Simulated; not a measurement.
# Sc2Au2Si, PBE with spin-orbit coupling: a self-consistent calculation at fixed positions

Program: an electronic-structure code (development build), plane waves with its own PAW datasets. The cell is a crystal's, with a point defect. It was generated, and needn't be a real material.

## Input

Lengths are in Å, energies in eV and positions fractional. Keys for the starting density, mixing and convergence are left out.

```yaml
crystal:
  lattice:
    - [4.166836, -0.017135, 0.005482]
    - [-2.098257, 3.586608, -0.017199]
    - [0.008855, -0.026964, 6.711002]
  atoms:
    - { symbol: Sc, position: [0.003304, 0.004141, 0.499861] }
    - { symbol: Au, position: [0.688277, 0.340106, 0.220471] }
    - { symbol: Au, position: [0.653653, 0.326924, 0.769073] }
    - { symbol: Sc, position: [0.012633, 0.000378, 0.989044] }
    - { symbol: Si, position: [0.348659, 0.648625, 0.282003] }
kpoints:
  mp_grid: { grid: [5, 5, 3], shift: [0.5, 0.0, 0.5] }
magnetization:
  noncollinear: true
  spin_orbit: true
scf:
  occupations: { method: fermi_dirac, width: 0.0183 }
hamiltonian:
  pseudopotentials: { kind: paw_fr }
  xc: pbe
basis:
  ecutwfc: 420
```

## Result

- Free energy: -31284.1891 eV per cell, -6256.8378 eV per atom (its zero depends on the PAW datasets)
- Energy extrapolated to zero smearing: -31284.1878 eV per cell
- Valence electrons: 64
- k-points at the start of the run: 38
- Spin: spinor wavefunctions, with every site's spin moment under 0.01 μB

Electrons near each atom are the smooth valence density's integral over a sphere (radii in Å: Sc 1.40, Au 1.40, Si 1.40). The spheres may overlap, only waves up to 11 Å⁻¹ are summed, and the values aren't ionic charges.

| Atom | Electrons |
|---|---|
| Sc 1 | 9.48 |
| Au 2 | 18.22 |
| Au 3 | 17.87 |
| Sc 4 | 9.55 |
| Si 5 | 3.72 |

Long-wave Fourier components of the smooth valence density, as its integral over the cell times exp(-iG·r), in electrons:

| h k l | d, Å | Re | Im |
|---|---|---|---|
| 0 0 1 | 6.711 | 4.53 | -2.21 |
| 1 -1 0 | 3.614 | -0.13 | -21.8 |
| 1 0 0 | 3.588 | 0.64 | 21.3 |
| 0 1 0 | 3.578 | -0.07 | -22.0 |
| 0 0 2 | 3.355 | -11.9 | -0.05 |
| 1 -1 1 | 3.190 | 0.25 | -1.88 |
| 1 -1 -1 | 3.173 | -4.09 | -6.05 |
| 0 1 -1 | 3.168 | -3.30 | -5.20 |
| 1 0 -1 | 3.167 | -1.75 | 4.42 |
| 1 0 1 | 3.162 | -1.33 | 1.85 |
| 0 1 1 | 3.147 | -0.15 | -1.34 |
| 1 -1 2 | 2.467 | 18.9 | 16.1 |
| 0 1 -2 | 2.457 | 20.7 | 13.6 |
| 1 0 -2 | 2.453 | 17.6 | -16.4 |

This state isn't known to be the ground state.
